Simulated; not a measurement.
# Fe4S8, PBE: a self-consistent calculation at fixed positions

Program: an electronic-structure code (development build), plane waves with its own PAW datasets. The cell is a known structure type with other elements put in, then strained and with its atoms displaced. It was generated, and needn't be a real material.

## Input

Lengths are in Å, energies in eV and positions fractional. Keys for the starting density, mixing and convergence are left out.

```yaml
crystal:
  lattice:
    - [5.44797, -0.001626, -0.006001]
    - [-0.001626, 5.461158, -0.00024]
    - [-0.006001, -0.00024, 5.452812]
  atoms:
    - { symbol: Fe, position: [0.033058, 0.96253, 0.012928] }
    - { symbol: Fe, position: [0.509069, 0.999581, 0.503678] }
    - { symbol: Fe, position: [0.53732, 0.499707, 0.965334] }
    - { symbol: Fe, position: [0.018499, 0.49667, 0.523931] }
    - { symbol: S, position: [0.386599, 0.411648, 0.378983] }
    - { symbol: S, position: [0.151698, 0.617465, 0.868972] }
    - { symbol: S, position: [0.886394, 0.10522, 0.625319] }
    - { symbol: S, position: [0.620004, 0.879229, 0.124195] }
    - { symbol: S, position: [0.609006, 0.637646, 0.624177] }
    - { symbol: S, position: [0.866313, 0.393778, 0.121746] }
    - { symbol: S, position: [0.122633, 0.911667, 0.400997] }
    - { symbol: S, position: [0.383752, 0.128229, 0.878846] }
kpoints:
  mp_grid: { grid: [4, 4, 4], shift: [0.0, 0.5, 0.0] }
magnetization:
  spin_polarized: false
scf:
  occupations: { method: fermi_dirac }
  lower_state_search: "off"
hamiltonian:
  pseudopotentials: { kind: paw }
  xc: pbe
basis:
  ecutwfc: 420
```

## Result

- Free energy: -25142.4409 eV per cell, -2095.2034 eV per atom (its zero depends on the PAW datasets)
- Energy extrapolated to zero smearing: -25142.4161 eV per cell
- Valence electrons: 112
- k-points at the start of the run: 32
- Spin: not polarised

Electrons near each atom are the smooth valence density's integral over a sphere (radii in Å: Fe 1.40, S 1.32). The spheres may overlap, only waves up to 11 Å⁻¹ are summed, and the values aren't ionic charges.

| Atom | Electrons |
|---|---|
| Fe 1 | 16.33 |
| Fe 2 | 16.53 |
| Fe 3 | 16.83 |
| Fe 4 | 16.30 |
| S 5 | 5.50 |
| S 6 | 5.67 |
| S 7 | 5.63 |
| S 8 | 5.47 |
| S 9 | 5.78 |
| S 10 | 5.49 |
| S 11 | 5.69 |
| S 12 | 5.54 |

Long-wave Fourier components of the smooth valence density, as its integral over the cell times exp(-iG·r), in electrons:

| h k l | d, Å | Re | Im |
|---|---|---|---|
| 0 1 0 | 5.461 | -0.28 | 3.83 |
| 0 0 1 | 5.453 | -0.72 | 5.17 |
| 1 0 0 | 5.448 | -1.27 | -1.00 |
| 0 1 -1 | 3.859 | -0.98 | 7.51 |
| 0 1 1 | 3.858 | -1.13 | -2.31 |
| 1 0 -1 | 3.858 | -0.51 | 3.40 |
| 1 -1 0 | 3.858 | -0.29 | -4.68 |
| 1 1 0 | 3.856 | 0.96 | -1.20 |
| 1 0 1 | 3.850 | 0.26 | -0.48 |
| 1 -1 -1 | 3.152 | 36.8 | -10.0 |
| 1 1 -1 | 3.151 | 38.1 | -3.43 |
| 1 -1 1 | 3.147 | 35.8 | -10.9 |
| 1 1 1 | 3.146 | 37.4 | -3.95 |
| 0 2 0 | 2.731 | 44.9 | 5.14 |

This state isn't known to be the ground state.
